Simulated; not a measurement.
# PbNiF6, PBE +U with spin-orbit coupling: a self-consistent calculation at fixed positions

Program: an electronic-structure code (development build), plane waves with its own PAW datasets. The cell is strained, with displaced atoms. It was generated, and needn't be a real material.

## Input

Lengths are in Å, energies in eV and positions fractional. Keys for the starting density, mixing and convergence are left out.

```yaml
crystal:
  lattice:
    - [2.564637, 4.427728, -0.032835]
    - [-2.526966, 4.405979, -0.049711]
    - [0.002558, -2.987253, 4.638331]
  atoms:
    - { symbol: Pb, position: [0.507076, 0.478976, 0.503669] }
    - { symbol: Ni, position: [0.999821, 0.005012, 0.018201], spin: 2, spin_axis: [0.5012, 0.86531, -0.00642] }
    - { symbol: F, position: [0.241653, 0.603549, 0.768904] }
    - { symbol: F, position: [0.890238, 0.213983, 0.736239] }
    - { symbol: F, position: [0.647624, 0.857429, 0.762501] }
    - { symbol: F, position: [0.74063, 0.393454, 0.23545] }
    - { symbol: F, position: [0.079287, 0.777685, 0.225844] }
    - { symbol: F, position: [0.392403, 0.102146, 0.253897] }
kpoints:
  mp_grid: { grid: [4, 4, 4], shift: [0.0, 0.5, 0.0] }
magnetization:
  noncollinear: true
  spin_orbit: true
scf:
  occupations: { method: methfessel_paxton, width: 0.0871 }
hamiltonian:
  pseudopotentials: { kind: paw_fr }
  xc: pbe
  hubbard:
    projectors: all-electron-ortho-atomic
    sites: [{ species: Ni, l: d, u_eff: 4.57 }]
basis:
  ecutwfc: 420
```

## Result

- Free energy: -22631.3311 eV per cell, -2828.9164 eV per atom (its zero depends on the PAW datasets)
- Energy extrapolated to zero smearing: -22631.3311 eV per cell
- Valence electrons: 74
- k-points at the start of the run: 64
- Spin: spinor wavefunctions
- Total spin moment of the cell: about (1.0, 1.7, 0.0) μB

Electrons near each atom are the smooth valence density's integral over a sphere (radii in Å: Pb 1.40, Ni 1.38, F 0.96). The spheres may overlap, only waves up to 11 Å⁻¹ are summed, and the values aren't ionic charges. The spin moments are the program's own, under a smooth weight round each atom that overlaps its neighbours', so an atom can show some of a neighbour's spin and they needn't add up to the total.

| Atom | Electrons | Spin moment (x, y, z), μB |
|---|---|---|
| Pb 1 | 12.39 | 0.01, 0.02, 0.00 |
| Ni 2 | 18.18 | 0.86, 1.48, -0.01 |
| F 3 | 6.70 | 0.05, 0.08, 0.00 |
| F 4 | 6.75 | 0.04, 0.07, 0.00 |
| F 5 | 6.75 | 0.05, 0.09, 0.00 |
| F 6 | 6.73 | 0.06, 0.10, 0.00 |
| F 7 | 6.74 | 0.09, 0.15, 0.00 |
| F 8 | 6.76 | 0.05, 0.09, 0.00 |

Eigenvalues of the Hubbard occupation matrices (spin and orbital together):

- Ni 2 3d: 0.11 0.14 0.98 0.99 0.99 0.99 1.00 1.00 1.00 1.00

Long-wave Fourier components of the smooth valence density, as its integral over the cell times exp(-iG·r), in electrons:

| h k l | d, Å | Re | Im |
|---|---|---|---|
| 0 0 1 | 4.610 | 7.40 | -1.51 |
| 1 1 -1 | 4.230 | 7.73 | 1.06 |
| 1 0 0 | 4.212 | 7.24 | 2.51 |
| 0 1 0 | 4.170 | 7.12 | -0.57 |
| 1 0 -1 | 3.735 | 26.7 | -0.10 |
| 0 1 -1 | 3.735 | 26.3 | 5.31 |
| 1 1 0 | 3.691 | 27.1 | 1.85 |
| 1 1 -2 | 2.747 | 17.2 | 5.01 |
| 1 0 1 | 2.720 | 16.8 | -1.32 |
| 0 1 1 | 2.698 | 15.1 | -0.17 |
| 2 1 -1 | 2.558 | 4.75 | 1.15 |
| 1 -1 0 | 2.546 | 8.68 | -1.24 |
| 1 2 -1 | 2.539 | -0.20 | 0.37 |
| 0 1 -2 | 2.357 | 5.80 | 0.71 |

This state isn't known to be the ground state.
